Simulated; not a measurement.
# O3PbTi, r2SCAN: a self-consistent calculation at fixed positions

Program: an electronic-structure code (development build), plane waves with its own PAW datasets. The cell is strained, with displaced atoms. It was generated, and needn't be a real material.

## Input

Lengths are in Å, energies in eV and positions fractional. Keys for the starting density, mixing and convergence are left out.

```yaml
crystal:
  lattice:
    - [4.00110631, 0.01237735, 0.01849269]
    - [0.01237735, 4.02428213, -0.01102572]
    - [0.01958646, -0.01167784, 4.23521973]
  atoms:
    - { symbol: O, position: [0.49755288, 0.01111046, 0.60600075] }
    - { symbol: O, position: [0.01334837, 0.47387991, 0.63719835] }
    - { symbol: O, position: [0.54085042, 0.50498722, 0.15518788] }
    - { symbol: Pb, position: [0.98049355, 0.96194963, 0.9937425] }
    - { symbol: Ti, position: [0.49320988, 0.48396422, 0.53555815] }
kpoints:
  mp_grid: { grid: [5, 5, 4], shift: [0.5, 0.5, 0.5] }
magnetization:
  spin_polarized: false
scf:
  occupations: { method: fermi_dirac }
  lower_state_search: "off"
hamiltonian:
  pseudopotentials: { kind: paw }
  xc: r2scan
basis:
  ecutwfc: 500
```

## Result

- Free energy: -16135.3731 eV per cell, -3227.0746 eV per atom (its zero depends on the PAW datasets)
- Energy extrapolated to zero smearing: -16135.3731 eV per cell
- Valence electrons: 44
- k-points at the start of the run: 50
- Spin: not polarised

Electrons near each atom are the smooth valence density's integral over a sphere (radii in Å: O 0.95, Pb 1.40, Ti 1.40). The spheres may overlap, only waves up to 11 Å⁻¹ are summed, and the values aren't ionic charges.

| Atom | Electrons |
|---|---|
| O 1 | 5.70 |
| O 2 | 5.70 |
| O 3 | 5.82 |
| Pb 4 | 11.78 |
| Ti 5 | 12.30 |

Long-wave Fourier components of the smooth valence density, as the integral over the cell of the density times exp(-iG·r), in electrons:

| h k l | d, Å | Re | Im |
|---|---|---|---|
| 0 0 1 | 4.235 | -3.57 | 5.20 |
| 0 1 0 | 4.024 | -4.50 | 0.28 |
| 1 0 0 | 4.001 | -4.24 | 1.56 |
| 0 1 -1 | 2.925 | 9.78 | 1.39 |
| 1 0 1 | 2.922 | 13.6 | 4.98 |
| 0 1 1 | 2.909 | 11.7 | 4.98 |
| 1 0 -1 | 2.895 | 10.8 | -0.81 |
| 1 1 0 | 2.846 | 8.83 | 2.14 |
| 1 -1 0 | 2.829 | 9.43 | -1.49 |
| 1 1 1 | 2.365 | 5.92 | -6.08 |
| 1 -1 1 | 2.364 | 6.13 | -7.75 |
| 1 1 -1 | 2.359 | 8.03 | 7.27 |
| 1 -1 -1 | 2.341 | 8.20 | 5.43 |
| 0 0 2 | 2.118 | 8.35 | -11.3 |

This state isn't known to be the ground state.
